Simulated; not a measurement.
# IrRb2Br6, a composed functional: a self-consistent calculation at fixed positions

Program: an electronic-structure code (development build), plane waves with its own PAW datasets. The cell is a known structure type with other elements put in, then strained and with its atoms displaced. It was generated, and needn't be a real material.

## Input

Lengths are in Å, energies in eV and positions fractional. Keys for the starting density, mixing and convergence are left out.

```yaml
crystal:
  lattice:
    - [3.490217, 6.206334, 0.075444]
    - [-3.30459, 6.099163, 0.044273]
    - [0.025023, 0.055486, 5.847512]
  atoms:
    - { symbol: Ir, position: [0.999129, 0.011788, 0.502027] }
    - { symbol: Rb, position: [0.671624, 0.66973, 0.195078] }
    - { symbol: Rb, position: [0.332573, 0.325744, 0.788554] }
    - { symbol: Br, position: [0.156382, 0.160515, 0.278752] }
    - { symbol: Br, position: [0.686427, 0.143657, 0.281949] }
    - { symbol: Br, position: [0.165556, 0.690863, 0.279702] }
    - { symbol: Br, position: [0.321385, 0.839819, 0.726684] }
    - { symbol: Br, position: [0.838267, 0.846695, 0.731626] }
    - { symbol: Br, position: [0.85776, 0.310681, 0.72045] }
kpoints:
  mp_grid: { grid: [3, 3, 3], shift: [0.0, 0.5, 0.0] }
magnetization:
  spin_polarized: false
scf:
  occupations: { method: fermi_dirac, width: 0.0264 }
  lower_state_search: "off"
hamiltonian:
  pseudopotentials: { kind: paw }
  xc: { exchange: r2scan, correlation: pbesol }
basis:
  ecutwfc: 500
```

## Result

- Free energy: -35333.6209 eV per cell, -3925.9579 eV per atom (its zero depends on the PAW datasets)
- Energy extrapolated to zero smearing: -35333.6144 eV per cell
- Valence electrons: 77
- k-points at the start of the run: 14
- Spin: not polarised

Electrons near each atom are the smooth valence density's integral over a sphere (radii in Å: Ir 1.40, Rb 1.40, Br 1.40). The spheres may overlap, only waves up to 11 Å⁻¹ are summed, and the values aren't ionic charges.

| Atom | Electrons |
|---|---|
| Ir 1 | 16.74 |
| Rb 2 | 7.47 |
| Rb 3 | 7.47 |
| Br 4 | 6.38 |
| Br 5 | 6.32 |
| Br 6 | 6.35 |
| Br 7 | 6.29 |
| Br 8 | 6.27 |
| Br 9 | 6.49 |

Long-wave Fourier components of the smooth valence density, as its integral over the cell times exp(-iG·r), in electrons:

| h k l | d, Å | Re | Im |
|---|---|---|---|
| 1 1 0 | 6.150 | 14.4 | -1.29 |
| 1 0 0 | 6.025 | 15.6 | -0.10 |
| 0 1 0 | 5.870 | 16.4 | -0.90 |
| 0 0 1 | 5.846 | -16.1 | 0.51 |
| 1 1 1 | 4.278 | -18.1 | 0.20 |
| 1 0 1 | 4.231 | -12.1 | 0.68 |
| 1 1 -1 | 4.198 | -12.9 | 0.76 |
| 1 0 -1 | 4.161 | -18.0 | 0.38 |
| 0 1 1 | 4.146 | -11.6 | 1.85 |
| 0 1 -1 | 4.139 | -18.2 | 1.75 |
| 2 1 0 | 3.559 | 13.7 | -2.06 |
| 1 2 0 | 3.463 | 13.6 | -0.11 |
| 1 -1 0 | 3.396 | 13.7 | 1.91 |
| 2 2 0 | 3.075 | -2.71 | -1.15 |

This state isn't known to be the ground state.
